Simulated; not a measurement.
# In5NiLi, PBE: a self-consistent calculation at fixed positions

Program: an electronic-structure code (development build), plane waves with its own PAW datasets. The cell is a known structure type with other elements put in, then strained and with its atoms displaced. It was generated, and needn't be a real material.

## Input

Lengths are in Å, energies in eV and positions fractional. Keys for the starting density, mixing and convergence are left out.

```yaml
crystal:
  lattice:
    - [4.5419, -0.009402, 0.001756]
    - [-0.009402, 4.533778, -0.002577]
    - [0.002814, -0.004129, 7.196055]
  atoms:
    - { symbol: In, position: [0.494308, 0.480206, 0.979251] }
    - { symbol: Ni, position: [0.00142, 0.973044, 0.495853] }
    - { symbol: In, position: [0.476139, 0.998198, 0.297752] }
    - { symbol: In, position: [0.990966, 0.462238, 0.304926] }
    - { symbol: In, position: [0.514604, 0.023457, 0.696284] }
    - { symbol: In, position: [0.980517, 0.474006, 0.681983] }
    - { symbol: Li, position: [0.95019, 0.011784, 0.000302] }
kpoints:
  mp_grid: { grid: [4, 4, 3], shift: [0.5, 0.0, 0.0] }
magnetization:
  spin_polarized: false
scf:
  occupations: { method: fermi_dirac }
  lower_state_search: "off"
hamiltonian:
  pseudopotentials: { kind: paw }
  xc: pbe
basis:
  ecutwfc: 420
```

## Result

- Free energy: -34034.0426 eV per cell, -4862.0061 eV per atom (its zero depends on the PAW datasets)
- Energy extrapolated to zero smearing: -34033.9929 eV per cell
- Valence electrons: 86
- k-points at the start of the run: 24
- Spin: not polarised

Electrons near each atom are the smooth valence density's integral over a sphere (radii in Å: In 1.40, Ni 1.38, Li 1.40). The spheres may overlap, only waves up to 11 Å⁻¹ are summed, and the values aren't ionic charges.

| Atom | Electrons |
|---|---|
| In 1 | 11.45 |
| Ni 2 | 17.73 |
| In 3 | 11.52 |
| In 4 | 11.56 |
| In 5 | 11.55 |
| In 6 | 11.59 |
| Li 7 | 2.55 |

Long-wave Fourier components of the smooth valence density, as its integral over the cell times exp(-iG·r), in electrons:

| h k l | d, Å | Re | Im |
|---|---|---|---|
| 0 0 1 | 7.196 | -18.9 | 0.56 |
| 1 0 0 | 4.542 | 8.12 | 1.41 |
| 0 1 0 | 4.534 | 8.30 | -4.02 |
| 1 0 1 | 3.842 | -25.9 | -1.90 |
| 1 0 -1 | 3.840 | -20.7 | 1.83 |
| 0 1 -1 | 3.838 | -21.6 | -0.48 |
| 0 1 1 | 3.834 | -19.8 | -3.71 |
| 0 0 2 | 3.598 | -1.26 | 1.44 |
| 1 -1 0 | 3.215 | -8.25 | -2.25 |
| 1 1 0 | 3.202 | -7.36 | 0.01 |
| 1 -1 1 | 2.937 | 6.21 | 3.05 |
| 1 -1 -1 | 2.934 | 5.37 | 1.54 |
| 1 1 -1 | 2.926 | 8.47 | -0.18 |
| 1 1 1 | 2.925 | 2.48 | 1.80 |

This state isn't known to be the ground state.
